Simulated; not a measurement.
# N4S4C4Nd2, a composed functional: a self-consistent calculation at fixed positions

Program: an electronic-structure code (development build), plane waves with its own PAW datasets. The cell is a known structure type with other elements put in, at an estimated volume. It was generated, and needn't be a real material.

## Input

Lengths are in Å, energies in eV and positions fractional. Keys for the starting density, mixing and convergence are left out.

```yaml
crystal:
  lattice:
    - [4.839431, 3.265492, 0.0]
    - [4.839431, -3.265492, 0.0]
    - [0.222289, 0.0, -8.058866]
  atoms:
    - { symbol: "N", position: [0.7179, 0.1629, 0.4466] }
    - { symbol: "N", position: [0.8371, 0.2821, 0.0534] }
    - { symbol: "N", position: [0.2821, 0.8371, 0.5534] }
    - { symbol: "N", position: [0.1629, 0.7179, 0.9466] }
    - { symbol: S, position: [0.2408, 0.3502, 0.3258] }
    - { symbol: S, position: [0.6498, 0.7592, 0.1742] }
    - { symbol: S, position: [0.7592, 0.6498, 0.6742] }
    - { symbol: S, position: [0.3502, 0.2408, 0.8258] }
    - { symbol: C, position: [0.5194, 0.2444, 0.398] }
    - { symbol: C, position: [0.7556, 0.4806, 0.102] }
    - { symbol: C, position: [0.4806, 0.7556, 0.602] }
    - { symbol: C, position: [0.2444, 0.5194, 0.898] }
    - { symbol: Nd, position: [0.09767, 0.90233, 0.25] }
    - { symbol: Nd, position: [0.90233, 0.09767, 0.75] }
kpoints:
  mp_grid: { grid: [4, 4, 3], shift: [0.0, 0.0, 0.5] }
magnetization:
  spin_polarized: false
scf:
  occupations: { method: fermi_dirac }
  lower_state_search: "off"
hamiltonian:
  pseudopotentials: { kind: paw }
  xc: { exchange: { b88: 0.54, rpw86: 0.46 }, correlation: lyp }
basis:
  ecutwfc: 420
```

## Result

- Free energy: -20942.5026 eV per cell, -1495.8930 eV per atom (its zero depends on the PAW datasets)
- Energy extrapolated to zero smearing: -20941.9635 eV per cell
- Valence electrons: 88
- k-points at the start of the run: 17
- Spin: not polarised

Electrons near each atom are the smooth valence density's integral over a sphere (radii in Å: N 1.02, S 1.32, C 1.06, Nd 1.40). The spheres may overlap, only waves up to 11 Å⁻¹ are summed, and the values aren't ionic charges.

| Atom | Electrons |
|---|---|
| N 1 | 5.43 |
| N 2 | 5.43 |
| N 3 | 5.43 |
| N 4 | 5.43 |
| S 5 | 5.73 |
| S 6 | 5.73 |
| S 7 | 5.73 |
| S 8 | 5.73 |
| C 9 | 4.97 |
| C 10 | 4.97 |
| C 11 | 4.97 |
| C 12 | 4.97 |
| Nd 13 | 11.48 |
| Nd 14 | 11.48 |

Long-wave Fourier components of the smooth valence density, as its integral over the cell times exp(-iG·r), in electrons:

| h k l | d, Å | Re | Im |
|---|---|---|---|
| 0 1 0 | 5.413 | 8.99 | 0.00 |
| 1 0 0 | 5.413 | 8.99 | 0.00 |
| 1 1 0 | 4.838 | 19.1 | 0.00 |
| 0 1 1 | 4.526 | -4.90 | 0.00 |
| 1 0 1 | 4.526 | 4.90 | 0.00 |
| 0 1 -1 | 4.462 | -11.4 | 0.00 |
| 1 0 -1 | 4.462 | 11.4 | 0.00 |
| 0 0 2 | 4.029 | -10.2 | 0.00 |
| 1 -1 0 | 3.265 | -0.83 | 0.00 |
| 0 1 2 | 3.256 | 2.80 | 0.00 |
| 1 0 2 | 3.256 | 2.80 | 0.00 |
| 0 1 -2 | 3.209 | -21.3 | 0.00 |
| 1 0 -2 | 3.209 | -21.3 | 0.00 |
| 1 1 2 | 3.139 | -19.9 | 0.00 |

A later search on this cell and these settings reached a state 2.1 meV per atom lower, so the state above isn't the ground state.
